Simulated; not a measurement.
# Pd3S8As2, LDA: a self-consistent calculation at fixed positions

Program: an electronic-structure code (development build), plane waves with its own PAW datasets. The cell is a known structure type with other elements put in, at an estimated volume. It was generated, and needn't be a real material.

## Input

Lengths are in Å, energies in eV and positions fractional. Keys for the starting density, mixing and convergence are left out.

```yaml
crystal:
  lattice:
    - [6.858979, 0.0, 0.0]
    - [-3.42949, 5.94005, 0.0]
    - [0.0, 0.0, 7.263334]
  atoms:
    - { symbol: Pd, position: [0.5, 0.0, 0.0] }
    - { symbol: Pd, position: [0.0, 0.5, 0.0] }
    - { symbol: Pd, position: [0.5, 0.5, 0.0] }
    - { symbol: S, position: [0.174, 0.826, 0.177] }
    - { symbol: S, position: [0.174, 0.348, 0.177] }
    - { symbol: S, position: [0.652, 0.826, 0.177] }
    - { symbol: S, position: [0.826, 0.174, 0.823] }
    - { symbol: S, position: [0.348, 0.174, 0.823] }
    - { symbol: S, position: [0.826, 0.652, 0.823] }
    - { symbol: As, position: [0.3333, 0.6667, 0.3] }
    - { symbol: As, position: [0.6667, 0.3333, 0.7] }
    - { symbol: S, position: [0.3333, 0.6667, 0.58] }
    - { symbol: S, position: [0.6667, 0.3333, 0.42] }
kpoints:
  mp_grid: { grid: [3, 3, 3], shift: [0.0, 0.0, 0.5] }
magnetization:
  spin_polarized: false
scf:
  occupations: { method: fermi_dirac, width: 0.0414 }
  lower_state_search: "off"
hamiltonian:
  pseudopotentials: { kind: paw }
  xc: lda
basis:
  ecutwfc: 420
```

## Result

- Free energy: -37037.5072 eV per cell, -2849.0390 eV per atom (its zero depends on the PAW datasets)
- Energy extrapolated to zero smearing: -37037.5072 eV per cell
- Valence electrons: 132
- k-points at the start of the run: 10
- Spin: not polarised

Electrons near each atom are the smooth valence density's integral over a sphere (radii in Å: Pd 1.40, S 1.32, As 1.40). The spheres may overlap, only waves up to 11 Å⁻¹ are summed, and the values aren't ionic charges.

| Atom | Electrons |
|---|---|
| Pd 1 | 17.59 |
| Pd 2 | 17.59 |
| Pd 3 | 17.59 |
| S 4 | 5.56 |
| S 5 | 5.56 |
| S 6 | 5.56 |
| S 7 | 5.56 |
| S 8 | 5.56 |
| S 9 | 5.56 |
| As 10 | 15.19 |
| As 11 | 15.19 |
| S 12 | 5.37 |
| S 13 | 5.37 |

Long-wave Fourier components of the smooth valence density, as its integral over the cell times exp(-iG·r), in electrons:

| h k l | d, Å | Re | Im |
|---|---|---|---|
| 0 0 1 | 7.263 | 45.5 | 0.00 |
| 1 -1 0 | 5.940 | -30.8 | 0.00 |
| 0 1 0 | 5.940 | -30.7 | 0.00 |
| 1 0 0 | 5.940 | -30.7 | 0.00 |
| 1 -1 1 | 4.598 | 17.6 | 0.00 |
| 1 -1 -1 | 4.598 | -29.7 | 0.00 |
| 0 1 1 | 4.598 | 17.6 | 0.00 |
| 0 1 -1 | 4.598 | -29.7 | 0.00 |
| 1 0 1 | 4.598 | -29.7 | 0.00 |
| 1 0 -1 | 4.598 | 17.6 | 0.00 |
| 0 0 2 | 3.632 | 13.4 | 0.00 |
| 1 -2 0 | 3.429 | 8.92 | 0.00 |
| 2 -1 0 | 3.429 | 8.92 | 0.00 |
| 1 1 0 | 3.429 | 8.92 | 0.00 |

This state isn't known to be the ground state.
